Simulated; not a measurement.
# Cl4Os, PBE: a self-consistent calculation at fixed positions

Program: an electronic-structure code (development build), plane waves with its own PAW datasets. The cell is strained, with displaced atoms. It was generated, and needn't be a real material.

## Input

Lengths are in Å, energies in eV and positions fractional. Keys for the starting density, mixing and convergence are left out.

```yaml
crystal:
  lattice:
    - [3.87218, 4.016349, 0.00815]
    - [3.90197, -4.044718, -0.009157]
    - [0.000452, -0.0074, -3.511544]
  atoms:
    - { symbol: Cl, position: [0.21629, 0.822193, 0.548156] }
    - { symbol: Cl, position: [0.835448, 0.155961, 0.50863] }
    - { symbol: Os, position: [0.028179, 0.014171, 0.950993] }
    - { symbol: Cl, position: [0.318922, 0.307065, 0.94943] }
    - { symbol: Cl, position: [0.761477, 0.707406, 0.945733] }
kpoints:
  mp_grid: { grid: [3, 3, 5], shift: [0.5, 0.5, 0.0] }
magnetization:
  spin_polarized: false
scf:
  occupations: { method: cold, width: 0.0178 }
  lower_state_search: "off"
hamiltonian:
  pseudopotentials: { kind: paw }
  xc: pbe
basis:
  ecutwfc: 420
```

## Result

- Free energy: -15702.7094 eV per cell, -3140.5419 eV per atom (its zero depends on the PAW datasets)
- Energy extrapolated to zero smearing: -15702.7090 eV per cell
- Valence electrons: 44
- k-points at the start of the run: 23
- Spin: not polarised

Electrons near each atom are the smooth valence density's integral over a sphere (radii in Å: Cl 1.28, Os 1.40). The spheres may overlap, only waves up to 11 Å⁻¹ are summed, and the values aren't ionic charges.

| Atom | Electrons |
|---|---|
| Cl 1 | 6.48 |
| Cl 2 | 6.57 |
| Os 3 | 15.51 |
| Cl 4 | 6.25 |
| Cl 5 | 6.29 |

Long-wave Fourier components of the smooth valence density, as its integral over the cell times exp(-iG·r), in electrons:

| h k l | d, Å | Re | Im |
|---|---|---|---|
| 0 1 0 | 5.616 | 15.3 | -0.60 |
| 1 0 0 | 5.575 | 15.1 | -2.49 |
| 1 -1 0 | 4.030 | 14.8 | -1.61 |
| 1 1 0 | 3.887 | 11.7 | -1.36 |
| 0 0 1 | 3.511 | 9.58 | 7.37 |
| 0 1 1 | 2.982 | 2.54 | 1.85 |
| 1 0 -1 | 2.975 | 3.66 | -3.61 |
| 0 1 -1 | 2.973 | 3.78 | -3.43 |
| 1 0 1 | 2.968 | 5.97 | 1.69 |
| 0 2 0 | 2.808 | 0.12 | -1.44 |
| 2 0 0 | 2.788 | -1.49 | 1.39 |
| 1 -1 -1 | 2.653 | 15.0 | -5.98 |
| 1 -1 1 | 2.642 | 16.9 | 0.82 |
| 1 1 1 | 2.606 | -2.30 | 1.72 |

This state isn't known to be the ground state.
